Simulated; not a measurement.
# Se4CrNb2, r2SCAN: a self-consistent calculation at fixed positions

Program: an electronic-structure code (development build), plane waves with its own PAW datasets. The cell is a slab in vacuum. It was generated, and needn't be a real material.

## Input

Lengths are in Å, energies in eV and positions fractional. Keys for the starting density, mixing and convergence are left out.

```yaml
crystal:
  lattice:
    - [7.006211, 0.0, 0.0]
    - [1.722744, -6.970607, 0.0]
    - [0.0, 0.0, 18.6184065]
  atoms:
    - { symbol: Se, position: [0.114022, 0.242071, 0.54346254] }
    - { symbol: Se, position: [0.59715, 0.123326, 0.51643316] }
    - { symbol: Cr, position: [0.955015, 0.053235, 0.45653746], spin: 3.0 }
    - { symbol: Se, position: [0.691402, 0.627216, 0.52549237] }
    - { symbol: Se, position: [0.080746, 0.744542, 0.53255229] }
    - { symbol: Nb, position: [0.368746, 0.890662, 0.54232831], spin: 1.0 }
    - { symbol: Nb, position: [0.362542, 0.484277, 0.51551349], spin: 1.0 }
kpoints:
  mp_grid: { grid: [3, 3, 1], shift: [0.0, 0.0, 0.0] }
magnetization:
  spin_polarized: true
scf:
  occupations: { method: fermi_dirac, width: 0.1057 }
hamiltonian:
  pseudopotentials: { kind: paw }
  xc: r2scan
efield:
  axis: 3
  dipole_correction: true
basis:
  ecutwfc: 500
```

## Result

- Free energy: -34421.7902 eV per cell, -4917.3986 eV per atom (its zero depends on the PAW datasets)
- Energy extrapolated to zero smearing: -34421.7307 eV per cell
- Valence electrons: 104
- k-points at the start of the run: 5
- Spin: collinear
- Total spin moment of the cell: about 8.0 μB

Electrons near each atom are the smooth valence density's integral over a sphere (radii in Å: Se 1.40, Cr 1.40, Nb 1.40). The spheres may overlap, only waves up to 11 Å⁻¹ are summed, and the values aren't ionic charges. The spin moments are the program's own, from other spheres that don't overlap.

| Atom | Electrons | Spin moment, μB |
|---|---|---|
| Se 1 | 15.03 | -0.14 |
| Se 2 | 15.06 | -0.15 |
| Cr 3 | 12.90 | 3.80 |
| Se 4 | 14.96 | -0.12 |
| Se 5 | 15.28 | -0.06 |
| Nb 6 | 11.17 | 1.07 |
| Nb 7 | 11.13 | 1.17 |

Long-wave Fourier components of the smooth valence density, as the integral over the cell of the density times exp(-iG·r), in electrons:

| h k l | d, Å | Re | Im |
|---|---|---|---|
| 0 0 1 | 18.618 | -100 | 12.6 |
| 0 0 2 | 9.309 | 90.0 | -23.5 |
| 0 1 0 | 6.971 | 9.93 | 2.02 |
| 1 0 0 | 6.802 | 3.90 | -7.61 |
| 0 1 1 | 6.528 | -11.7 | -4.50 |
| 0 1 -1 | 6.528 | -6.83 | 0.41 |
| 1 0 1 | 6.389 | 1.48 | 4.69 |
| 1 0 -1 | 6.389 | -8.05 | 9.21 |
| 0 0 3 | 6.206 | -74.9 | 31.8 |
| 1 1 0 | 5.584 | 6.55 | -0.03 |
| 0 1 2 | 5.580 | 11.9 | 6.79 |
| 0 1 -2 | 5.580 | 2.78 | -2.61 |
| 1 0 2 | 5.492 | -7.21 | -0.89 |
| 1 0 -2 | 5.492 | 10.3 | -9.37 |

This state isn't known to be the ground state.
